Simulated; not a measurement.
# NiMn3Br, PBE: a self-consistent calculation at fixed positions

Program: an electronic-structure code (development build), plane waves with its own PAW datasets. The cell is a known structure type with other elements put in, then strained and with its atoms displaced. It was generated, and needn't be a real material.

## Input

Lengths are in Å, energies in eV and positions fractional. Keys for the starting density, mixing and convergence are left out.

```yaml
crystal:
  lattice:
    - [4.392205, 0.003715, 0.03093]
    - [0.003715, 4.307737, 0.132887]
    - [0.03093, 0.132887, 4.360006]
  atoms:
    - { symbol: Ni, position: [0.001363, 0.997937, 0.003609] }
    - { symbol: Mn, position: [0.005196, 0.493766, 0.504704] }
    - { symbol: Mn, position: [0.499875, 0.997117, 0.501039] }
    - { symbol: Mn, position: [0.484462, 0.489448, 0.991707] }
    - { symbol: Br, position: [0.509859, 0.49429, 0.510344] }
kpoints:
  mp_grid: { grid: [4, 4, 4], shift: [0.0, 0.5, 0.5] }
magnetization:
  spin_polarized: false
scf:
  occupations: { method: fermi_dirac }
  lower_state_search: "off"
hamiltonian:
  pseudopotentials: { kind: paw }
  xc: pbe
basis:
  ecutwfc: 420
```

## Result

- Free energy: -20311.0926 eV per cell, -4062.2185 eV per atom (its zero depends on the PAW datasets)
- Energy extrapolated to zero smearing: -20310.9060 eV per cell
- Valence electrons: 70
- k-points at the start of the run: 32
- Spin: not polarised

Electrons near each atom are the smooth valence density's integral over a sphere (radii in Å: Ni 1.38, Mn 1.40, Br 1.40). The spheres may overlap, only waves up to 11 Å⁻¹ are summed, and the values aren't ionic charges.

| Atom | Electrons |
|---|---|
| Ni 1 | 17.03 |
| Mn 2 | 14.66 |
| Mn 3 | 14.77 |
| Mn 4 | 14.71 |
| Br 5 | 7.45 |

Long-wave Fourier components of the smooth valence density, as its integral over the cell times exp(-iG·r), in electrons:

| h k l | d, Å | Re | Im |
|---|---|---|---|
| 1 0 0 | 4.392 | -1.17 | -1.50 |
| 0 0 1 | 4.354 | -1.20 | 1.05 |
| 0 1 0 | 4.302 | -1.10 | -1.04 |
| 0 1 1 | 3.158 | 6.21 | -1.54 |
| 1 0 1 | 3.114 | 6.19 | -1.83 |
| 1 1 0 | 3.075 | 5.87 | 1.44 |
| 1 -1 0 | 3.071 | 6.01 | 0.69 |
| 1 0 -1 | 3.070 | 6.02 | -0.15 |
| 0 1 -1 | 2.970 | 5.79 | 1.09 |
| 1 1 1 | 2.578 | 38.4 | 1.88 |
| 1 -1 -1 | 2.551 | 38.4 | -0.62 |
| 1 -1 1 | 2.471 | 37.5 | -0.60 |
| 1 1 -1 | 2.450 | 37.3 | 1.80 |
| 2 0 0 | 2.196 | 37.0 | 0.73 |

This state isn't known to be the ground state.
